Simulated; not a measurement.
# Fe4F24Rb8K4, r2SCAN: a self-consistent calculation at fixed positions

Program: an electronic-structure code (development build), plane waves with its own PAW datasets. The cell is a slab in vacuum. It was generated, and needn't be a real material.

## Input

Lengths are in Å, energies in eV and positions fractional. Keys for the starting density, mixing and convergence are left out.

```yaml
crystal:
  lattice:
    - [6.137062, 0.0, 0.0]
    - [0.213422, -8.763391, 0.0]
    - [0.0, 0.0, 21.247664]
  atoms:
    - { symbol: Fe, position: [0.89347, 0.875693, 0.037647] }
    - { symbol: Fe, position: [0.347541, 0.391864, 0.165963] }
    - { symbol: Fe, position: [0.830067, 0.915059, 0.329766] }
    - { symbol: Fe, position: [0.27982, 0.402168, 0.473265] }
    - { symbol: F, position: [0.895399, 0.132136, 0.02222] }
    - { symbol: F, position: [0.363841, 0.583309, 0.169212] }
    - { symbol: F, position: [0.865832, 0.098841, 0.323143] }
    - { symbol: F, position: [0.347035, 0.596821, 0.469152] }
    - { symbol: F, position: [0.561387, 0.380822, 0.115557] }
    - { symbol: F, position: [0.070269, 0.917617, 0.265513] }
    - { symbol: F, position: [0.586062, 0.395088, 0.413182] }
    - { symbol: F, position: [0.01426, 0.898729, 0.552022] }
    - { symbol: F, position: [0.918789, 0.683503, 0.031123] }
    - { symbol: F, position: [0.403643, 0.176112, 0.178057] }
    - { symbol: F, position: [0.8416, 0.702393, 0.332668] }
    - { symbol: F, position: [0.339085, 0.195348, 0.464455] }
    - { symbol: F, position: [0.637269, 0.892264, 0.101815] }
    - { symbol: F, position: [0.142876, 0.376933, 0.238376] }
    - { symbol: F, position: [0.661406, 0.877883, 0.394278] }
    - { symbol: F, position: [0.183808, 0.386762, 0.545828] }
    - { symbol: F, position: [0.083741, 0.906252, 0.094114] }
    - { symbol: F, position: [0.570758, 0.396428, 0.22998] }
    - { symbol: F, position: [0.064484, 0.898746, 0.376095] }
    - { symbol: F, position: [0.547582, 0.388838, 0.537584] }
    - { symbol: F, position: [0.177998, 0.417524, 0.115668] }
    - { symbol: F, position: [0.648589, 0.889778, 0.256742] }
    - { symbol: F, position: [0.127734, 0.397367, 0.403435] }
    - { symbol: F, position: [0.587972, 0.886209, 0.560072] }
    - { symbol: Rb, position: [0.381911, 0.104822, 0.028334] }
    - { symbol: Rb, position: [0.869204, 0.653929, 0.19159] }
    - { symbol: Rb, position: [0.332029, 0.129715, 0.325609] }
    - { symbol: Rb, position: [0.794391, 0.647468, 0.461949] }
    - { symbol: Rb, position: [0.400746, 0.641142, 0.017557] }
    - { symbol: Rb, position: [0.832876, 0.130005, 0.167621] }
    - { symbol: Rb, position: [0.338501, 0.656496, 0.326457] }
    - { symbol: Rb, position: [0.821916, 0.151871, 0.46963] }
    - { symbol: K, position: [0.844134, 0.413091, 0.032304] }
    - { symbol: K, position: [0.381698, 0.918645, 0.171954] }
    - { symbol: K, position: [0.823122, 0.399303, 0.332563] }
    - { symbol: K, position: [0.303092, 0.910976, 0.472281] }
kpoints:
  mp_grid: { grid: [3, 2, 1], shift: [0.0, 0.5, 0.0] }
magnetization:
  spin_polarized: false
scf:
  occupations: { method: gaussian, width: 0.1754 }
  lower_state_search: "off"
hamiltonian:
  pseudopotentials: { kind: paw }
  xc: r2scan
basis:
  ecutwfc: 500
```

## Result

- Free energy: -69790.1771 eV per cell, -1744.7544 eV per atom (its zero depends on the PAW datasets)
- Energy extrapolated to zero smearing: -69789.8537 eV per cell
- Valence electrons: 340
- k-points at the start of the run: 3
- Spin: not polarised

Electrons near each atom are the smooth valence density's integral over a sphere (radii in Å: Fe 1.40, F 0.96, Rb 1.40, K 1.40). The spheres may overlap, only waves up to 11 Å⁻¹ are summed, and the values aren't ionic charges.

| Atom | Electrons |
|---|---|
| Fe 1 | 16.78 |
| Fe 2 | 19.30 |
| Fe 3 | 18.11 |
| Fe 4 | 17.49 |
| F 5 | 6.69 |
| F 6 | 6.83 |
| F 7 | 6.86 |
| F 8 | 6.74 |
| F 9 | 6.83 |
| F 10 | 6.73 |
| F 11 | 6.72 |
| F 12 | 6.57 |
| F 13 | 6.83 |
| F 14 | 6.76 |
| F 15 | 6.76 |
| F 16 | 6.73 |
| F 17 | 6.73 |
| F 18 | 6.71 |
| F 19 | 6.79 |
| F 20 | 6.73 |
| F 21 | 6.82 |
| F 22 | 6.74 |
| F 23 | 6.80 |
| F 24 | 6.62 |
| F 25 | 7.04 |
| F 26 | 6.74 |
| F 27 | 6.79 |
| F 28 | 6.54 |
| Rb 29 | 7.45 |
| Rb 30 | 7.45 |
| Rb 31 | 7.46 |
| Rb 32 | 7.47 |
| Rb 33 | 7.44 |
| Rb 34 | 7.47 |
| Rb 35 | 7.44 |
| Rb 36 | 7.45 |
| K 37 | 7.88 |
| K 38 | 8.04 |
| K 39 | 7.95 |
| K 40 | 7.89 |

Long-wave Fourier components of the smooth valence density, as its integral over the cell times exp(-iG·r), in electrons:

| h k l | d, Å | Re | Im |
|---|---|---|---|
| 0 0 1 | 21.248 | -27.6 | -174 |
| 0 0 2 | 10.624 | 48.4 | -16.4 |
| 0 1 0 | 8.763 | 3.65 | -0.18 |
| 0 1 1 | 8.101 | 6.72 | 3.92 |
| 0 1 -1 | 8.101 | 9.20 | 11.8 |
| 0 0 3 | 7.083 | -18.2 | -45.2 |
| 0 1 2 | 6.760 | -17.0 | 10.4 |
| 0 1 -2 | 6.760 | 2.45 | -9.67 |
| 1 0 0 | 6.135 | 1.17 | -2.82 |
| 1 0 1 | 5.894 | 12.9 | 14.1 |
| 1 0 -1 | 5.894 | 6.70 | 14.1 |
| 0 1 3 | 5.508 | 43.7 | 42.8 |
| 0 1 -3 | 5.508 | 42.9 | 32.8 |
| 1 0 2 | 5.313 | -14.0 | 11.7 |

This state isn't known to be the ground state.
